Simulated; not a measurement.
# Bi2, r2SCAN: a self-consistent calculation at fixed positions

Program: an electronic-structure code (development build), plane waves with its own PAW datasets. The system is an isolated atom, molecule or cluster in a periodic box.

## Input

Lengths are in Å, energies in eV and positions fractional. Keys for the starting density, mixing and convergence are left out.

```yaml
crystal:
  lattice:
    - [12.503734, 0.0, 0.0]
    - [0.0, 11.221936, 0.0]
    - [0.0, 0.0, 13.986081]
  atoms:
    - { symbol: Bi, position: [0.953935, 0.80242, 0.324128] }
    - { symbol: Bi, position: [0.016041, 0.757155, 0.1055] }
kpoints:
  mp_grid: { grid: [1, 1, 1], shift: [0.0, 0.0, 0.0] }
magnetization:
  spin_polarized: false
scf:
  occupations: { method: fermi_dirac }
  lower_state_search: "off"
hamiltonian:
  pseudopotentials: { kind: paw }
  xc: r2scan
basis:
  ecutwfc: 500
```

## Result

- Free energy: -24818.3417 eV per cell, -12409.1708 eV per atom (its zero depends on the PAW datasets)
- Energy extrapolated to zero smearing: -24818.3334 eV per cell
- Valence electrons: 30
- k-points at the start of the run: 1
- Spin: not polarised

Electrons near each atom are the smooth valence density's integral over a sphere (radii in Å: Bi 1.40). The spheres may overlap, only waves up to 11 Å⁻¹ are summed, and the values aren't ionic charges.

| Atom | Electrons |
|---|---|
| Bi 1 | 12.64 |
| Bi 2 | 12.64 |

Long-wave Fourier components of the smooth valence density, as its integral over the cell times exp(-iG·r), in electrons:

| h k l | d, Å | Re | Im |
|---|---|---|---|
| 0 0 1 | 13.986 | 4.93 | -21.9 |
| 1 0 0 | 12.504 | 28.0 | 2.65 |
| 0 1 0 | 11.222 | 5.22 | 27.6 |
| 1 0 1 | 9.322 | 7.57 | -23.2 |
| 1 0 -1 | 9.322 | 2.24 | 17.6 |
| 0 1 1 | 8.753 | 18.6 | 0.63 |
| 0 1 -1 | 8.753 | -21.5 | 9.31 |
| 1 1 0 | 8.352 | 2.51 | 27.0 |
| 1 -1 0 | 8.352 | 7.11 | -24.6 |
| 1 1 1 | 7.170 | 21.0 | 2.71 |
| 1 1 -1 | 7.170 | -18.5 | 6.00 |
| 1 -1 1 | 7.170 | -21.6 | -11.9 |
| 1 -1 -1 | 7.170 | 13.8 | 0.83 |
| 0 0 2 | 6.993 | -4.87 | -2.31 |

This state isn't known to be the ground state.
